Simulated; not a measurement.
# Cl6Ti2Cs2, PBE: a self-consistent calculation at fixed positions

Program: an electronic-structure code (development build), plane waves with its own PAW datasets. The cell is a known structure type with other elements put in, at an estimated volume. It was generated, and needn't be a real material.

## Input

Lengths are in Å, energies in eV and positions fractional. Keys for the starting density, mixing and convergence are left out.

```yaml
crystal:
  lattice:
    - [3.716337, 6.436883, 0.0]
    - [-3.716337, 6.436883, 0.0]
    - [0.0, 0.0, 6.171565]
  atoms:
    - { symbol: Cl, position: [0.163, 0.163, 0.25] }
    - { symbol: Cl, position: [0.837, 0.326, 0.75] }
    - { symbol: Cl, position: [0.674, 0.163, 0.25] }
    - { symbol: Cl, position: [0.837, 0.837, 0.75] }
    - { symbol: Cl, position: [0.163, 0.674, 0.25] }
    - { symbol: Cl, position: [0.326, 0.837, 0.75] }
    - { symbol: Ti, position: [0.0, 0.0, 0.0] }
    - { symbol: Ti, position: [0.0, 0.0, 0.5] }
    - { symbol: Cs, position: [0.3333, 0.3334, 0.75] }
    - { symbol: Cs, position: [0.6666, 0.6667, 0.25] }
kpoints:
  mp_grid: { grid: [3, 3, 3], shift: [0.0, 0.0, 0.5] }
magnetization:
  spin_polarized: false
scf:
  occupations: { method: cold, width: 0.0295 }
  lower_state_search: "off"
hamiltonian:
  pseudopotentials: { kind: paw }
  xc: pbe
basis:
  ecutwfc: 420
```

## Result

- Free energy: -22833.8267 eV per cell, -2283.3827 eV per atom (its zero depends on the PAW datasets)
- Energy extrapolated to zero smearing: -22833.8233 eV per cell
- Valence electrons: 84
- k-points at the start of the run: 8
- Spin: not polarised

Electrons near each atom are the smooth valence density's integral over a sphere (radii in Å: Cl 1.28, Ti 1.40, Cs 1.40). The spheres may overlap, only waves up to 11 Å⁻¹ are summed, and the values aren't ionic charges.

| Atom | Electrons |
|---|---|
| Cl 1 | 6.22 |
| Cl 2 | 6.22 |
| Cl 3 | 6.22 |
| Cl 4 | 6.22 |
| Cl 5 | 6.22 |
| Cl 6 | 6.22 |
| Ti 7 | 10.69 |
| Ti 8 | 10.69 |
| Cs 9 | 6.68 |
| Cs 10 | 6.68 |

Long-wave Fourier components of the smooth valence density, as its integral over the cell times exp(-iG·r), in electrons:

| h k l | d, Å | Re | Im |
|---|---|---|---|
| 0 1 0 | 6.437 | 21.2 | 0.00 |
| 1 0 0 | 6.437 | 21.2 | 0.00 |
| 1 1 0 | 6.437 | 21.2 | 0.00 |
| 0 1 1 | 4.455 | 0.54 | 0.00 |
| 0 1 -1 | 4.455 | -0.54 | 0.00 |
| 1 0 1 | 4.455 | 0.54 | 0.00 |
| 1 0 -1 | 4.455 | -0.54 | 0.00 |
| 1 1 1 | 4.455 | -0.54 | 0.00 |
| 1 1 -1 | 4.455 | 0.54 | 0.00 |
| 1 -1 0 | 3.716 | 16.3 | 0.01 |
| 1 2 0 | 3.716 | 16.3 | 0.00 |
| 2 1 0 | 3.716 | 16.3 | 0.00 |
| 0 2 0 | 3.218 | 0.46 | 0.00 |
| 2 0 0 | 3.218 | 0.46 | 0.00 |

This state isn't known to be the ground state.
